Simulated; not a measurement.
# Y2Se2Ge2, PBE: a self-consistent calculation at fixed positions

Program: an electronic-structure code (development build), plane waves with its own PAW datasets. The cell is a known structure type with other elements put in, at an estimated volume. It was generated, and needn't be a real material.

## Input

Lengths are in Å, energies in eV and positions fractional. Keys for the starting density, mixing and convergence are left out.

```yaml
crystal:
  lattice:
    - [0.0, 3.950591, 0.0]
    - [3.950591, 0.0, 0.0]
    - [1.975295, 1.975295, -8.523965]
  atoms:
    - { symbol: "Y", position: [0.1344, 0.1344, 0.7312] }
    - { symbol: "Y", position: [0.8656, 0.8656, 0.2688] }
    - { symbol: Se, position: [0.3135, 0.3135, 0.373] }
    - { symbol: Se, position: [0.6865, 0.6865, 0.627] }
    - { symbol: Ge, position: [0.5, 0.0, 0.0] }
    - { symbol: Ge, position: [0.0, 0.5, 0.0] }
kpoints:
  mp_grid: { grid: [5, 5, 2], shift: [0.0, 0.0, 0.5] }
magnetization:
  spin_polarized: false
scf:
  occupations: { method: gaussian, width: 0.125 }
  lower_state_search: "off"
hamiltonian:
  pseudopotentials: { kind: paw }
  xc: pbe
basis:
  ecutwfc: 420
```

## Result

- Free energy: -27232.3270 eV per cell, -4538.7212 eV per atom (its zero depends on the PAW datasets)
- Energy extrapolated to zero smearing: -27232.3113 eV per cell
- Valence electrons: 82
- k-points at the start of the run: 15
- Spin: not polarised

Electrons near each atom are the smooth valence density's integral over a sphere (radii in Å: Y 1.40, Se 1.40, Ge 1.40). The spheres may overlap, only waves up to 11 Å⁻¹ are summed, and the values aren't ionic charges.

| Atom | Electrons |
|---|---|
| Y 1 | 8.88 |
| Y 2 | 8.88 |
| Se 3 | 15.08 |
| Se 4 | 15.08 |
| Ge 5 | 12.90 |
| Ge 6 | 12.90 |

Long-wave Fourier components of the smooth valence density, as its integral over the cell times exp(-iG·r), in electrons:

| h k l | d, Å | Re | Im |
|---|---|---|---|
| 0 0 1 | 8.524 | 2.98 | 0.00 |
| 0 0 2 | 4.262 | 8.01 | 0.00 |
| 0 1 0 | 3.849 | -0.87 | 0.00 |
| 0 1 1 | 3.849 | -0.87 | 0.00 |
| 1 0 0 | 3.849 | -0.87 | 0.00 |
| 1 0 1 | 3.849 | -0.87 | 0.00 |
| 0 1 2 | 3.244 | 12.0 | 0.00 |
| 1 0 2 | 3.244 | 12.0 | 0.00 |
| 0 1 -1 | 3.244 | 12.1 | 0.00 |
| 1 0 -1 | 3.244 | 12.1 | 0.00 |
| 0 0 3 | 2.841 | 37.3 | 0.00 |
| 1 1 1 | 2.793 | 11.8 | 0.00 |
| 1 -1 0 | 2.793 | 11.8 | 0.00 |
| 1 1 2 | 2.655 | -32.9 | 0.00 |

This state isn't known to be the ground state.
